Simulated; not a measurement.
# HgLu, r2SCAN with spin-orbit coupling: a self-consistent calculation at fixed positions

Program: an electronic-structure code (development build), plane waves with its own PAW datasets. The cell matches entry 1523433 of the Crystallography Open Database, at 1.006 times its volume per atom.

## Input

Lengths are in Å, energies in eV and positions fractional. Keys for the starting density, mixing and convergence are left out.

```yaml
crystal:
  lattice:
    - [3.613912, 0.0, 0.0]
    - [0.0, 3.613912, 0.0]
    - [0.0, 0.0, 3.613912]
  atoms:
    - { symbol: Hg, position: [0.0, 0.0, 0.0] }
    - { symbol: Lu, position: [0.5, 0.5, 0.5] }
kpoints:
  mp_grid: { grid: [5, 5, 5], shift: [0.5, 0.5, 0.5] }
magnetization:
  noncollinear: true
  spin_orbit: true
scf:
  occupations: { method: fermi_dirac }
hamiltonian:
  pseudopotentials: { kind: paw_fr }
  xc: r2scan
basis:
  ecutwfc: 500
```

## Result

- Free energy: -28523.0383 eV per cell, -14261.5191 eV per atom (its zero depends on the PAW datasets)
- Energy extrapolated to zero smearing: -28523.0208 eV per cell
- Valence electrons: 45
- k-points at the start of the run: 10
- Spin: spinor wavefunctions, with every site's spin moment under 0.01 μB

Electrons near each atom are the smooth valence density's integral over a sphere (radii in Å: Hg 1.40, Lu 1.40). The spheres may overlap, only waves up to 11 Å⁻¹ are summed, and the values aren't ionic charges.

| Atom | Electrons |
|---|---|
| Hg 1 | 18.79 |
| Lu 2 | 22.75 |

Long-wave Fourier components of the smooth valence density, as its integral over the cell times exp(-iG·r), in electrons:

| h k l | d, Å | Re | Im |
|---|---|---|---|
| 0 0 1 | 3.614 | -4.49 | 0.00 |
| 0 1 0 | 3.614 | -4.49 | 0.00 |
| 1 0 0 | 3.614 | -4.49 | 0.00 |
| 0 1 1 | 2.555 | 26.1 | 0.00 |
| 0 1 -1 | 2.555 | 26.1 | 0.00 |
| 1 0 1 | 2.555 | 26.1 | 0.00 |
| 1 0 -1 | 2.555 | 26.1 | 0.00 |
| 1 1 0 | 2.555 | 26.1 | 0.00 |
| 1 -1 0 | 2.555 | 26.1 | 0.00 |
| 1 1 1 | 2.087 | -5.04 | 0.00 |
| 1 1 -1 | 2.087 | -5.04 | 0.00 |
| 1 -1 1 | 2.087 | -5.04 | 0.00 |
| 1 -1 -1 | 2.087 | -5.04 | 0.00 |
| 0 0 2 | 1.807 | 17.7 | 0.00 |

This state isn't known to be the ground state.
